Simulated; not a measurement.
# Pb3O3Yb9, PBE: a self-consistent calculation at fixed positions

Program: an electronic-structure code (development build), plane waves with its own PAW datasets. The cell is a slab in vacuum. It was generated, and needn't be a real material.

## Input

Lengths are in Å, energies in eV and positions fractional. Keys for the starting density, mixing and convergence are left out.

```yaml
crystal:
  lattice:
    - [4.699588, 0.0, 0.0]
    - [0.032376, 4.738142, 0.0]
    - [0.0, 0.0, 22.921661]
  atoms:
    - { symbol: Pb, position: [0.019532, 0.972412, 0.157855] }
    - { symbol: Pb, position: [0.024996, 0.973178, 0.364147] }
    - { symbol: Pb, position: [0.078435, 0.957323, 0.56563] }
    - { symbol: O, position: [0.518128, 0.487123, 0.053722] }
    - { symbol: O, position: [0.5362, 0.4662, 0.261263] }
    - { symbol: O, position: [0.545905, 0.43644, 0.469113] }
    - { symbol: Yb, position: [0.509974, 0.457332, 0.16068] }
    - { symbol: Yb, position: [0.529974, 0.465961, 0.360962] }
    - { symbol: Yb, position: [0.548376, 0.46398, 0.570693] }
    - { symbol: Yb, position: [0.019161, 0.483903, 0.048026] }
    - { symbol: Yb, position: [0.030089, 0.467631, 0.257295] }
    - { symbol: Yb, position: [0.05526, 0.452491, 0.466335] }
    - { symbol: Yb, position: [0.478719, 0.979793, 0.048048] }
    - { symbol: Yb, position: [0.508123, 0.976903, 0.256468] }
    - { symbol: Yb, position: [0.545879, 0.940157, 0.466345] }
kpoints:
  mp_grid: { grid: [4, 4, 1], shift: [0.5, 0.5, 0.0] }
magnetization:
  spin_polarized: false
scf:
  occupations: { method: fermi_dirac }
  lower_state_search: "off"
hamiltonian:
  pseudopotentials: { kind: paw }
  xc: pbe
basis:
  ecutwfc: 420
```

## Result

- Free energy: -161588.6743 eV per cell, -10772.5783 eV per atom (its zero depends on the PAW datasets)
- Energy extrapolated to zero smearing: -161588.3235 eV per cell
- Valence electrons: 276
- k-points at the start of the run: 8
- Spin: not polarised

Electrons near each atom are the smooth valence density's integral over a sphere (radii in Å: Pb 1.40, O 0.95, Yb 1.40). The spheres may overlap, only waves up to 11 Å⁻¹ are summed, and the values aren't ionic charges.

| Atom | Electrons |
|---|---|
| Pb 1 | 12.23 |
| Pb 2 | 12.22 |
| Pb 3 | 12.18 |
| O 4 | 5.65 |
| O 5 | 5.73 |
| O 6 | 5.70 |
| Yb 7 | 22.19 |
| Yb 8 | 22.17 |
| Yb 9 | 22.04 |
| Yb 10 | 22.10 |
| Yb 11 | 22.22 |
| Yb 12 | 22.18 |
| Yb 13 | 22.09 |
| Yb 14 | 22.21 |
| Yb 15 | 22.18 |

Long-wave Fourier components of the smooth valence density, as its integral over the cell times exp(-iG·r), in electrons:

| h k l | d, Å | Re | Im |
|---|---|---|---|
| 0 0 1 | 22.922 | -42.1 | -125 |
| 0 0 2 | 11.461 | 40.9 | -28.8 |
| 0 0 3 | 7.641 | -17.4 | -8.76 |
| 0 0 4 | 5.730 | 37.9 | -36.0 |
| 0 1 0 | 4.738 | -42.7 | -10.4 |
| 1 0 0 | 4.699 | -44.3 | -2.75 |
| 0 1 1 | 4.640 | 3.49 | 20.3 |
| 0 1 -1 | 4.640 | 16.4 | -16.3 |
| 1 0 1 | 4.604 | 8.37 | 12.5 |
| 1 0 -1 | 4.604 | 11.8 | -25.9 |
| 0 0 5 | 4.584 | 6.14 | -45.5 |
| 0 1 2 | 4.379 | -4.93 | 9.58 |
| 0 1 -2 | 4.379 | -1.83 | -3.87 |
| 1 0 2 | 4.348 | -6.45 | 6.01 |

This state isn't known to be the ground state.
